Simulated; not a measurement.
# F8Rb2As2, a composed functional: a self-consistent calculation at fixed positions

Program: an electronic-structure code (development build), plane waves with its own PAW datasets. The cell is a known structure type with other elements put in, then strained and with its atoms displaced. It was generated, and needn't be a real material.

## Input

Lengths are in Å, energies in eV and positions fractional. Keys for the starting density, mixing and convergence are left out.

```yaml
crystal:
  lattice:
    - [6.498454, -0.017573, -0.017302]
    - [-0.01298, 4.817397, 0.009954]
    - [-3.143736, 0.02454, 7.745942]
  atoms:
    - { symbol: F, position: [0.55713, 0.96907, 0.70977] }
    - { symbol: F, position: [0.462718, 0.463609, 0.303635] }
    - { symbol: Rb, position: [0.090253, 0.779382, 0.781724] }
    - { symbol: Rb, position: [0.913836, 0.290888, 0.215892] }
    - { symbol: F, position: [0.489819, 0.354743, 0.873854] }
    - { symbol: F, position: [0.4993, 0.861159, 0.131597] }
    - { symbol: As, position: [0.54731, 0.28913, 0.685654] }
    - { symbol: As, position: [0.456486, 0.769806, 0.298587] }
    - { symbol: F, position: [0.835342, 0.309232, 0.823731] }
    - { symbol: F, position: [0.156466, 0.820307, 0.153062] }
    - { symbol: F, position: [0.238063, 0.27077, 0.597429] }
    - { symbol: F, position: [0.749271, 0.767593, 0.408653] }
kpoints:
  mp_grid: { grid: [3, 4, 3], shift: [0.5, 0.5, 0.5] }
magnetization:
  spin_polarized: false
scf:
  occupations: { method: fermi_dirac }
  lower_state_search: "off"
hamiltonian:
  pseudopotentials: { kind: paw }
  xc: { exchange: { rpbe: 0.69, rpw86: 0.31 }, correlation: pbe }
basis:
  ecutwfc: 420
```

## Result

- Free energy: -22804.7708 eV per cell, -1900.3976 eV per atom (its zero depends on the PAW datasets)
- Energy extrapolated to zero smearing: -22804.7708 eV per cell
- Valence electrons: 104
- k-points at the start of the run: 18
- Spin: not polarised

Electrons near each atom are the smooth valence density's integral over a sphere (radii in Å: F 0.96, Rb 1.40, As 1.40). The spheres may overlap, only waves up to 11 Å⁻¹ are summed, and the values aren't ionic charges.

| Atom | Electrons |
|---|---|
| F 1 | 6.95 |
| F 2 | 7.09 |
| Rb 3 | 7.43 |
| Rb 4 | 7.43 |
| F 5 | 6.76 |
| F 6 | 6.93 |
| As 7 | 16.50 |
| As 8 | 17.97 |
| F 9 | 6.78 |
| F 10 | 6.75 |
| F 11 | 6.75 |
| F 12 | 6.80 |

Long-wave Fourier components of the smooth valence density, as its integral over the cell times exp(-iG·r), in electrons:

| h k l | d, Å | Re | Im |
|---|---|---|---|
| 0 0 1 | 7.737 | -5.41 | 0.31 |
| 1 0 0 | 6.015 | -31.4 | 0.59 |
| 1 0 -1 | 5.968 | 14.3 | -2.52 |
| 0 1 0 | 4.817 | -1.31 | -0.12 |
| 0 1 1 | 4.097 | 33.2 | 0.33 |
| 0 1 -1 | 4.082 | -29.9 | 2.23 |
| 1 0 1 | 4.062 | 2.24 | -0.52 |
| 1 0 -2 | 4.019 | 26.5 | -0.56 |
| 0 0 2 | 3.869 | -38.4 | -1.91 |
| 1 -1 0 | 3.766 | -6.86 | -1.25 |
| 1 -1 -1 | 3.761 | -41.0 | -1.97 |
| 1 1 0 | 3.754 | 9.09 | -1.75 |
| 1 1 -1 | 3.736 | 41.0 | -2.42 |
| 2 0 -1 | 3.249 | -8.97 | 3.57 |

This state isn't known to be the ground state.
